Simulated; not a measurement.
# P2Ni2, PBE: a self-consistent calculation at fixed positions

Program: an electronic-structure code (development build), plane waves with its own PAW datasets. The cell is a crystal's, with a point defect. It was generated, and needn't be a real material.

## Input

Lengths are in Å, energies in eV and positions fractional. Keys for the starting density, mixing and convergence are left out.

```yaml
crystal:
  lattice:
    - [0.01998, 4.036442, 0.046158]
    - [4.042412, 0.01998, -0.015771]
    - [2.050151, 1.972733, -4.854454]
  atoms:
    - { symbol: P, position: [0.365935, 0.335188, 0.289286] }
    - { symbol: P, position: [0.604651, 0.672001, 0.688506] }
    - { symbol: Ni, position: [0.711398, 0.196866, 0.541451], spin: 2.0 }
    - { symbol: Ni, position: [0.273074, 0.825187, 0.458767], spin: 2.0 }
kpoints:
  mp_grid: { grid: [5, 5, 4], shift: [0.0, 0.0, 0.0] }
magnetization:
  spin_polarized: true
scf:
  occupations: { method: gaussian, width: 0.2941 }
hamiltonian:
  pseudopotentials: { kind: paw }
  xc: pbe
basis:
  ecutwfc: 420
```

## Result

- Free energy: -13190.2363 eV per cell, -3297.5591 eV per atom (its zero depends on the PAW datasets)
- Energy extrapolated to zero smearing: -13190.1890 eV per cell
- Valence electrons: 46
- k-points at the start of the run: 51
- Spin: collinear, with every site's spin moment under 0.01 μB

Electrons near each atom are the smooth valence density's integral over a sphere (radii in Å: P 1.39, Ni 1.38). The spheres may overlap, only waves up to 11 Å⁻¹ are summed, and the values aren't ionic charges.

| Atom | Electrons |
|---|---|
| P 1 | 5.00 |
| P 2 | 5.04 |
| Ni 3 | 18.06 |
| Ni 4 | 18.20 |

Long-wave Fourier components of the smooth valence density, as its integral over the cell times exp(-iG·r), in electrons:

| h k l | d, Å | Re | Im |
|---|---|---|---|
| 0 0 1 | 4.869 | -32.9 | -0.12 |
| 1 0 0 | 3.759 | -9.46 | -0.62 |
| 0 1 1 | 3.744 | -7.71 | 0.14 |
| 0 1 0 | 3.723 | 9.29 | -0.75 |
| 1 0 1 | 3.698 | -3.95 | -0.43 |
| 1 1 1 | 2.870 | -22.0 | 1.00 |
| 1 -1 0 | 2.842 | -22.8 | -2.72 |
| 1 0 -1 | 2.558 | 13.0 | 0.59 |
| 0 1 2 | 2.541 | -0.74 | 0.44 |
| 0 1 -1 | 2.521 | -13.1 | 0.88 |
| 1 0 2 | 2.501 | 9.88 | 0.86 |
| 1 1 0 | 2.484 | 19.7 | -0.49 |
| 1 -1 -1 | 2.478 | 24.2 | 2.88 |
| 1 1 2 | 2.461 | 23.5 | -0.72 |

This state isn't known to be the ground state.
